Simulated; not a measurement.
# TaCr, a composed functional: a self-consistent calculation at fixed positions

Program: an electronic-structure code (development build), plane waves with its own PAW datasets. The cell is a known structure type with other elements put in, at an estimated volume. It was generated, and needn't be a real material.

## Input

Lengths are in Å, energies in eV and positions fractional. Keys for the starting density, mixing and convergence are left out.

```yaml
crystal:
  lattice:
    - [2.9645495, 0.0, 0.0]
    - [0.0, 2.9645495, 0.0]
    - [0.0, 0.0, 3.3081228]
  atoms:
    - { symbol: Ta, position: [0.5, 0.5, 0.5] }
    - { symbol: Cr, position: [0.0, 0.0, 0.0] }
kpoints:
  mp_grid: { grid: [6, 6, 5], shift: [0.0, 0.0, 0.0] }
magnetization:
  spin_polarized: false
scf:
  occupations: { method: fermi_dirac, width: 0.0174 }
  lower_state_search: "off"
hamiltonian:
  pseudopotentials: { kind: paw }
  xc: { exchange: rpbe, correlation: none }
basis:
  ecutwfc: 420
```

## Result

- Free energy: -13176.4660 eV per cell, -6588.2330 eV per atom (its zero depends on the PAW datasets)
- Energy extrapolated to zero smearing: -13176.4647 eV per cell
- Valence electrons: 27
- k-points at the start of the run: 30
- Spin: not polarised

Electrons near each atom are the smooth valence density's integral over a sphere (radii in Å: Ta 1.40, Cr 1.40). The spheres may overlap, only waves up to 11 Å⁻¹ are summed, and the values aren't ionic charges.

| Atom | Electrons |
|---|---|
| Ta 1 | 11.50 |
| Cr 2 | 13.86 |

Long-wave Fourier components of the smooth valence density, as its integral over the cell times exp(-iG·r), in electrons:

| h k l | d, Å | Re | Im |
|---|---|---|---|
| 0 0 1 | 3.308 | 2.70 | 0.00 |
| 0 1 0 | 2.965 | 2.86 | 0.00 |
| 1 0 0 | 2.965 | 2.86 | 0.00 |
| 0 1 1 | 2.208 | 11.4 | 0.00 |
| 0 1 -1 | 2.208 | 11.4 | 0.00 |
| 1 0 1 | 2.208 | 11.4 | 0.00 |
| 1 0 -1 | 2.208 | 11.4 | 0.00 |
| 1 1 0 | 2.096 | 10.7 | 0.00 |
| 1 -1 0 | 2.096 | 10.7 | 0.00 |
| 1 1 1 | 1.771 | 3.06 | 0.00 |
| 1 1 -1 | 1.771 | 3.06 | 0.00 |
| 1 -1 1 | 1.771 | 3.06 | 0.00 |
| 1 -1 -1 | 1.771 | 3.06 | 0.00 |
| 0 0 2 | 1.654 | 7.28 | 0.00 |

This state isn't known to be the ground state.
